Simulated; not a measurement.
# I6Cs2Pt, PBE: a self-consistent calculation at fixed positions

Program: an electronic-structure code (development build), plane waves with its own PAW datasets. The cell is a slab in vacuum. It was generated, and needn't be a real material.

## Input

Lengths are in Å, energies in eV and positions fractional. Keys for the starting density, mixing and convergence are left out.

```yaml
crystal:
  lattice:
    - [8.025907, 0.0, 0.0]
    - [3.791208, 7.109448, 0.0]
    - [0.0, 0.0, 15.781792]
  atoms:
    - { symbol: I, position: [0.817, 0.267694, 0.053171] }
    - { symbol: I, position: [0.284808, 0.800482, 0.054022] }
    - { symbol: I, position: [0.478083, 0.996403, 0.285007] }
    - { symbol: I, position: [0.018154, 0.462386, 0.281517] }
    - { symbol: I, position: [0.485874, 0.456492, 0.280394] }
    - { symbol: I, position: [0.810196, 0.807003, 0.047844] }
    - { symbol: Cs, position: [0.306351, 0.294273, 0.059902] }
    - { symbol: Cs, position: [0.998116, 0.959598, 0.275318] }
    - { symbol: Pt, position: [0.338252, 0.297198, 0.382246] }
kpoints:
  mp_grid: { grid: [3, 3, 1], shift: [0.0, 0.5, 0.0] }
magnetization:
  spin_polarized: false
scf:
  occupations: { method: fermi_dirac }
  lower_state_search: "off"
hamiltonian:
  pseudopotentials: { kind: paw }
  xc: pbe
basis:
  ecutwfc: 420
```

## Result

- Free energy: -68945.3180 eV per cell, -7660.5909 eV per atom (its zero depends on the PAW datasets)
- Energy extrapolated to zero smearing: -68945.1389 eV per cell
- Valence electrons: 138
- k-points at the start of the run: 5
- Spin: not polarised

Electrons near each atom are the smooth valence density's integral over a sphere (radii in Å: I 1.40, Cs 1.40, Pt 1.40). The spheres may overlap, only waves up to 11 Å⁻¹ are summed, and the values aren't ionic charges.

| Atom | Electrons |
|---|---|
| I 1 | 14.98 |
| I 2 | 14.98 |
| I 3 | 15.05 |
| I 4 | 15.02 |
| I 5 | 15.02 |
| I 6 | 14.95 |
| Cs 7 | 6.68 |
| Cs 8 | 6.68 |
| Pt 9 | 16.75 |

Long-wave Fourier components of the smooth valence density, as its integral over the cell times exp(-iG·r), in electrons:

| h k l | d, Å | Re | Im |
|---|---|---|---|
| 0 0 1 | 15.782 | 31.0 | -88.2 |
| 0 0 2 | 7.891 | -5.80 | 3.89 |
| 0 1 0 | 7.109 | -5.73 | -14.1 |
| 1 0 0 | 7.082 | -10.5 | -12.2 |
| 1 1 0 | 6.895 | -10.4 | 13.8 |
| 0 1 1 | 6.482 | -3.17 | 27.8 |
| 0 1 -1 | 6.482 | 25.1 | 10.5 |
| 1 0 1 | 6.461 | 1.48 | 29.4 |
| 1 0 -1 | 6.461 | 26.8 | 5.74 |
| 1 1 1 | 6.319 | 29.2 | 2.38 |
| 1 1 -1 | 6.319 | 8.67 | -22.9 |
| 0 1 2 | 5.282 | 31.2 | -0.65 |
| 0 1 -2 | 5.282 | -7.98 | 20.2 |
| 1 0 2 | 5.271 | 28.5 | -5.61 |

This state isn't known to be the ground state.
